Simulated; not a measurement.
# PtK2Br6, a composed functional: a self-consistent calculation at fixed positions

Program: an electronic-structure code (development build), plane waves with its own PAW datasets. The cell matches entry 5910135 of the Crystallography Open Database, at 0.974 times its volume per atom.

## Input

Lengths are in Å, energies in eV and positions fractional. Keys for the starting density, mixing and convergence are left out.

```yaml
crystal:
  lattice:
    - [0.0, 5.130425, 5.130425]
    - [5.130425, 0.0, 5.130425]
    - [5.130425, 5.130425, 0.0]
  atoms:
    - { symbol: Pt, position: [0.0, 0.0, 0.0] }
    - { symbol: K, position: [0.25, 0.25, 0.25] }
    - { symbol: K, position: [0.75, 0.75, 0.75] }
    - { symbol: Br, position: [0.76, 0.24, 0.24] }
    - { symbol: Br, position: [0.24, 0.76, 0.24] }
    - { symbol: Br, position: [0.24, 0.76, 0.76] }
    - { symbol: Br, position: [0.76, 0.24, 0.76] }
    - { symbol: Br, position: [0.24, 0.24, 0.76] }
    - { symbol: Br, position: [0.76, 0.76, 0.24] }
kpoints:
  mp_grid: { grid: [3, 3, 3], shift: [0.0, 0.0, 0.0] }
magnetization:
  spin_polarized: false
scf:
  occupations: { method: fermi_dirac }
  lower_state_search: "off"
hamiltonian:
  pseudopotentials: { kind: paw }
  xc: { exchange: r2scan, correlation: pbe }
basis:
  ecutwfc: 500
```

## Result

- Free energy: -32385.3598 eV per cell, -3598.3733 eV per atom (its zero depends on the PAW datasets)
- Energy extrapolated to zero smearing: -32385.3598 eV per cell
- Valence electrons: 78
- k-points at the start of the run: 4
- Spin: not polarised

Electrons near each atom are the smooth valence density's integral over a sphere (radii in Å: Pt 1.40, K 1.40, Br 1.40). The spheres may overlap, only waves up to 11 Å⁻¹ are summed, and the values aren't ionic charges.

| Atom | Electrons |
|---|---|
| Pt 1 | 17.05 |
| K 2 | 7.79 |
| K 3 | 7.79 |
| Br 4 | 6.15 |
| Br 5 | 6.15 |
| Br 6 | 6.15 |
| Br 7 | 6.15 |
| Br 8 | 6.15 |
| Br 9 | 6.15 |

Long-wave Fourier components of the smooth valence density, as its integral over the cell times exp(-iG·r), in electrons:

| h k l | d, Å | Re | Im |
|---|---|---|---|
| 0 0 1 | 5.924 | 17.6 | 0.00 |
| 0 1 0 | 5.924 | 17.6 | 0.00 |
| 1 0 0 | 5.924 | 17.6 | 0.00 |
| 1 1 1 | 5.924 | 17.6 | 0.00 |
| 0 1 1 | 5.130 | 11.2 | 0.00 |
| 1 0 1 | 5.130 | 11.2 | 0.00 |
| 1 1 0 | 5.130 | 11.2 | 0.00 |
| 0 1 -1 | 3.628 | 16.3 | 0.00 |
| 1 0 -1 | 3.628 | 16.3 | 0.00 |
| 1 1 2 | 3.628 | 16.3 | 0.00 |
| 1 2 1 | 3.628 | 16.3 | 0.00 |
| 1 -1 0 | 3.628 | 16.3 | 0.00 |
| 2 1 1 | 3.628 | 16.3 | 0.00 |
| 0 1 2 | 3.094 | 10.7 | 0.00 |

This state isn't known to be the ground state.
